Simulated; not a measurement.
# Fe2SnTi, PBE: a self-consistent calculation at fixed positions

Program: an electronic-structure code (development build), plane waves with its own PAW datasets. The cell is strained, with displaced atoms. It was generated, and needn't be a real material.

## Input

Lengths are in Å, energies in eV and positions fractional. Keys for the starting density, mixing and convergence are left out.

```yaml
crystal:
  lattice:
    - [-0.155958, 3.149772, 3.125005]
    - [3.059806, -0.051319, 3.020366]
    - [3.060641, 3.045969, -0.052154]
  atoms:
    - { symbol: Fe, position: [0.310146, 0.299744, 0.207823] }
    - { symbol: Fe, position: [0.801677, 0.745525, 0.759302] }
    - { symbol: Sn, position: [0.03301, 0.004013, 0.962167] }
    - { symbol: Ti, position: [0.52218, 0.507114, 0.497266] }
kpoints:
  mp_grid: { grid: [5, 5, 5], shift: [0.0, 0.5, 0.5] }
magnetization:
  spin_polarized: false
scf:
  occupations: { method: fermi_dirac }
  lower_state_search: "off"
hamiltonian:
  pseudopotentials: { kind: paw }
  xc: pbe
basis:
  ecutwfc: 420
```

## Result

- Free energy: -17485.1707 eV per cell, -4371.2927 eV per atom (its zero depends on the PAW datasets)
- Energy extrapolated to zero smearing: -17485.1354 eV per cell
- Valence electrons: 58
- k-points at the start of the run: 63
- Spin: not polarised

Electrons near each atom are the smooth valence density's integral over a sphere (radii in Å: Fe 1.40, Sn 1.40, Ti 1.40). The spheres may overlap, only waves up to 11 Å⁻¹ are summed, and the values aren't ionic charges.

| Atom | Electrons |
|---|---|
| Fe 1 | 15.79 |
| Fe 2 | 15.79 |
| Sn 3 | 12.54 |
| Ti 4 | 10.97 |

Long-wave Fourier components of the smooth valence density, as the integral over the cell of the density times exp(-iG·r), in electrons:

| h k l | d, Å | Re | Im |
|---|---|---|---|
| 1 0 0 | 3.742 | 0.36 | -0.58 |
| 0 0 1 | 3.581 | 4.89 | 2.49 |
| 0 1 0 | 3.579 | -3.17 | 0.74 |
| 1 1 1 | 3.502 | 1.98 | 1.05 |
| 0 1 1 | 3.132 | -7.72 | 2.52 |
| 1 0 1 | 3.120 | -6.66 | 5.09 |
| 1 1 0 | 3.096 | -4.67 | 7.62 |
| 1 -1 0 | 2.267 | 29.8 | -5.49 |
| 1 0 -1 | 2.259 | 27.5 | -11.6 |
| 2 1 1 | 2.214 | 24.5 | -15.2 |
| 0 1 -1 | 2.181 | 27.6 | -6.01 |
| 1 1 2 | 2.159 | 27.8 | -4.45 |
| 1 2 1 | 2.149 | 25.9 | -10.1 |
| 1 -1 -1 | 1.942 | 0.27 | -1.62 |

This state isn't known to be the ground state. Spin polarisation was switched off, and a magnetic state may lie much lower.
